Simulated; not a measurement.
# YPb3, PBE0: a self-consistent calculation at fixed positions

Program: an electronic-structure code (development build), plane waves with its own PAW datasets. The cell is strained, with displaced atoms. It was generated, and needn't be a real material.

## Input

Lengths are in Å, energies in eV and positions fractional. Keys for the starting density, mixing and convergence are left out.

```yaml
crystal:
  lattice:
    - [4.872912, -0.00219, -0.000973]
    - [-0.00219, 4.872795, -0.002393]
    - [-0.000973, -0.002393, 4.875554]
  atoms:
    - { symbol: "Y", position: [0.969296, 0.991663, 0.027592] }
    - { symbol: Pb, position: [0.031991, 0.504719, 0.535872] }
    - { symbol: Pb, position: [0.47083, 0.98632, 0.553327] }
    - { symbol: Pb, position: [0.490352, 0.517155, 0.999868] }
kpoints:
  mp_grid: { grid: [2, 2, 2], shift: [0, 0, 0] }
magnetization:
  spin_polarized: false
scf:
  occupations: { method: fermi_dirac }
hamiltonian:
  pseudopotentials: { kind: paw }
  xc: pbe0
basis:
  ecutwfc: 420
```

## Result

The hybrid ran on the mesh above. Its free energy and density were then corrected to a 4×4×4 mesh, by adding the change that a PBE run showed between the two meshes.

- Free energy: -39572.9853 eV per cell, -9893.2463 eV per atom (its zero depends on the PAW datasets)
- Valence electrons: 53
- k-points at the start of the run: 8
- Spin: not polarised

Electrons near each atom are the smooth valence density's integral over a sphere (radii in Å: Y 1.40, Pb 1.40). The spheres may overlap, only waves up to 11 Å⁻¹ are summed, and the values aren't ionic charges.

| Atom | Electrons |
|---|---|
| Y 1 | 8.73 |
| Pb 2 | 12.04 |
| Pb 3 | 12.06 |
| Pb 4 | 12.07 |

Long-wave Fourier components of the smooth valence density, as its integral over the cell times exp(-iG·r), in electrons:

| h k l | d, Å | Re | Im |
|---|---|---|---|
| 0 0 1 | 4.876 | -2.16 | 4.60 |
| 1 0 0 | 4.873 | -3.12 | -3.24 |
| 0 1 0 | 4.873 | -2.86 | 2.80 |
| 0 1 -1 | 3.448 | -2.15 | 0.42 |
| 1 0 -1 | 3.447 | -4.14 | 5.59 |
| 1 -1 0 | 3.447 | -2.65 | 2.87 |
| 1 0 1 | 3.446 | -1.98 | 1.87 |
| 0 1 1 | 3.445 | -2.67 | 0.18 |
| 1 1 0 | 3.444 | -2.28 | 0.73 |
| 1 -1 1 | 2.815 | 24.9 | -3.30 |
| 1 1 -1 | 2.814 | 24.0 | 5.54 |
| 1 -1 -1 | 2.814 | 24.7 | 5.91 |
| 1 1 1 | 2.812 | 24.9 | -3.48 |
| 0 0 2 | 2.438 | 19.3 | -7.42 |

This state isn't known to be the ground state.
